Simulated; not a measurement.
# Sc8Au8Si8, RPBE: a self-consistent calculation at fixed positions

Program: an electronic-structure code (development build), plane waves with its own PAW datasets. The cell is disordered. It was generated, and needn't be a real material.

## Input

Lengths are in Å, energies in eV and positions fractional. Keys for the starting density, mixing and convergence are left out.

```yaml
crystal:
  lattice:
    - [6.747233, -0.821644, 0.665609]
    - [0.93249, 7.90625, -0.068494]
    - [-0.681105, 0.604406, 8.670314]
  atoms:
    - { symbol: Sc, position: [0.765122, 0.807311, 0.584436] }
    - { symbol: Sc, position: [0.181828, 0.845315, 0.935025] }
    - { symbol: Sc, position: [0.027924, 0.30014, 0.257205] }
    - { symbol: Sc, position: [0.330444, 0.49341, 0.431808] }
    - { symbol: Au, position: [0.921192, 0.478385, 0.543557] }
    - { symbol: Au, position: [0.894396, 0.148182, 0.565945] }
    - { symbol: Au, position: [0.318658, 0.572099, 0.118356] }
    - { symbol: Au, position: [0.156538, 0.716857, 0.635992] }
    - { symbol: Au, position: [0.410622, 0.955193, 0.667263] }
    - { symbol: Au, position: [0.615755, 0.950142, 0.909884] }
    - { symbol: Au, position: [0.916834, 0.108494, 0.008359] }
    - { symbol: Au, position: [0.160654, 0.157686, 0.773725] }
    - { symbol: Sc, position: [0.852643, 0.583699, 0.961874] }
    - { symbol: Sc, position: [0.651029, 0.32311, 0.77249] }
    - { symbol: Sc, position: [0.503436, 0.251051, 0.147355] }
    - { symbol: Sc, position: [0.711468, 0.62641, 0.287889] }
    - { symbol: Si, position: [0.474349, 0.629496, 0.860292] }
    - { symbol: Si, position: [0.155452, 0.366354, 0.966732] }
    - { symbol: Si, position: [0.112925, 0.75345, 0.297034] }
    - { symbol: Si, position: [0.392324, 0.871707, 0.404343] }
    - { symbol: Si, position: [0.418263, 0.162716, 0.446004] }
    - { symbol: Si, position: [0.462872, 0.853191, 0.151266] }
    - { symbol: Si, position: [0.749804, 0.061295, 0.324216] }
    - { symbol: Si, position: [0.286515, 0.44198, 0.728477] }
kpoints:
  mp_grid: { grid: [3, 3, 2], shift: [0.0, 0.5, 0.5] }
magnetization:
  spin_polarized: false
scf:
  occupations: { method: fermi_dirac, width: 0.1203 }
  lower_state_search: "off"
hamiltonian:
  pseudopotentials: { kind: paw }
  xc: rpbe
basis:
  ecutwfc: 420
```

## Result

- Free energy: -127541.2510 eV per cell, -5314.2188 eV per atom (its zero depends on the PAW datasets)
- Energy extrapolated to zero smearing: -127540.8498 eV per cell
- Valence electrons: 272
- k-points at the start of the run: 9
- Spin: not polarised

Electrons near each atom are the smooth valence density's integral over a sphere (radii in Å: Sc 1.40, Au 1.40, Si 1.40). The spheres may overlap, only waves up to 11 Å⁻¹ are summed, and the values aren't ionic charges.

| Atom | Electrons |
|---|---|
| Sc 1 | 9.47 |
| Sc 2 | 9.64 |
| Sc 3 | 9.51 |
| Sc 4 | 9.70 |
| Au 5 | 17.98 |
| Au 6 | 18.01 |
| Au 7 | 18.21 |
| Au 8 | 18.10 |
| Au 9 | 18.26 |
| Au 10 | 18.03 |
| Au 11 | 17.96 |
| Au 12 | 18.18 |
| Sc 13 | 9.50 |
| Sc 14 | 9.44 |
| Sc 15 | 9.46 |
| Sc 16 | 9.54 |
| Si 17 | 3.48 |
| Si 18 | 3.75 |
| Si 19 | 3.27 |
| Si 20 | 3.74 |
| Si 21 | 3.39 |
| Si 22 | 3.66 |
| Si 23 | 3.29 |
| Si 24 | 3.82 |

Long-wave Fourier components of the smooth valence density, as the integral over the cell of the density times exp(-iG·r), in electrons:

| h k l | d, Å | Re | Im |
|---|---|---|---|
| 0 0 1 | 8.706 | -1.15 | 38.9 |
| 0 1 0 | 7.951 | 8.22 | -3.18 |
| 1 0 0 | 6.829 | 17.7 | -8.32 |
| 0 1 1 | 6.027 | 14.1 | 34.5 |
| 0 1 -1 | 5.727 | 16.5 | -42.0 |
| 1 0 1 | 5.404 | -11.1 | 8.26 |
| 1 0 -1 | 5.343 | -22.4 | -11.4 |
| 1 -1 0 | 5.194 | -26.5 | 32.4 |
| 1 1 0 | 5.167 | 5.08 | -10.9 |
| 1 1 1 | 4.528 | 28.5 | 0.06 |
| 1 -1 -1 | 4.509 | 0.66 | 28.9 |
| 1 -1 1 | 4.413 | 31.9 | -7.64 |
| 1 1 -1 | 4.364 | -3.10 | 16.9 |
| 0 0 2 | 4.353 | 16.2 | -30.4 |

This state isn't known to be the ground state.
